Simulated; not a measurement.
# Tm4, r2SCAN: a self-consistent calculation at fixed positions

Program: an electronic-structure code (development build), plane waves with its own PAW datasets. The cell is a known structure type with other elements put in, then strained and with its atoms displaced. It was generated, and needn't be a real material.

## Input

Lengths are in Å, energies in eV and positions fractional. Keys for the starting density, mixing and convergence are left out.

```yaml
crystal:
  lattice:
    - [1.820867, 2.865636, 0.027515]
    - [-1.760713, 2.830906, 0.021372]
    - [0.019815, 0.091045, 10.533757]
  atoms:
    - { symbol: Tm, position: [0.973011, 0.049731, 0.012323] }
    - { symbol: Tm, position: [0.072642, 0.92503, 0.490452] }
    - { symbol: Tm, position: [0.330487, 0.359465, 0.737263] }
    - { symbol: Tm, position: [0.640528, 0.686002, 0.238664] }
kpoints:
  mp_grid: { grid: [6, 6, 2], shift: [0.5, 0.5, 0.5] }
magnetization:
  spin_polarized: false
scf:
  occupations: { method: gaussian, width: 0.0518 }
  lower_state_search: standard
hamiltonian:
  pseudopotentials: { kind: paw }
  xc: r2scan
basis:
  ecutwfc: 500
```

## Result

- Free energy: -51686.3745 eV per cell, -12921.5936 eV per atom (its zero depends on the PAW datasets)
- Energy extrapolated to zero smearing: -51686.3265 eV per cell
- Valence electrons: 92
- k-points at the start of the run: 36
- Spin: not polarised

Electrons near each atom are the smooth valence density's integral over a sphere (radii in Å: Tm 1.40). The spheres may overlap, only waves up to 11 Å⁻¹ are summed, and the values aren't ionic charges.

| Atom | Electrons |
|---|---|
| Tm 1 | 21.01 |
| Tm 2 | 20.98 |
| Tm 3 | 20.95 |
| Tm 4 | 21.04 |

Long-wave Fourier components of the smooth valence density, as its integral over the cell times exp(-iG·r), in electrons:

| h k l | d, Å | Re | Im |
|---|---|---|---|
| 0 0 1 | 10.533 | -0.22 | -3.06 |
| 0 0 2 | 5.266 | 0.07 | -6.72 |
| 0 0 3 | 3.511 | 0.26 | -6.90 |
| 1 0 0 | 3.059 | 12.1 | -5.94 |
| 0 1 0 | 3.004 | 12.8 | 4.64 |
| 1 0 1 | 2.948 | 26.6 | 11.7 |
| 1 0 -1 | 2.929 | -24.0 | 11.1 |
| 0 1 1 | 2.894 | 27.3 | -15.4 |
| 0 1 -1 | 2.884 | -24.7 | -4.03 |
| 1 1 0 | 2.848 | 17.6 | -1.29 |
| 1 1 1 | 2.761 | -27.5 | -5.04 |
| 1 1 -1 | 2.737 | 26.9 | -3.74 |
| 1 0 2 | 2.659 | 44.2 | -0.69 |
| 0 0 4 | 2.633 | 55.6 | 7.67 |

This state isn't known to be the ground state.
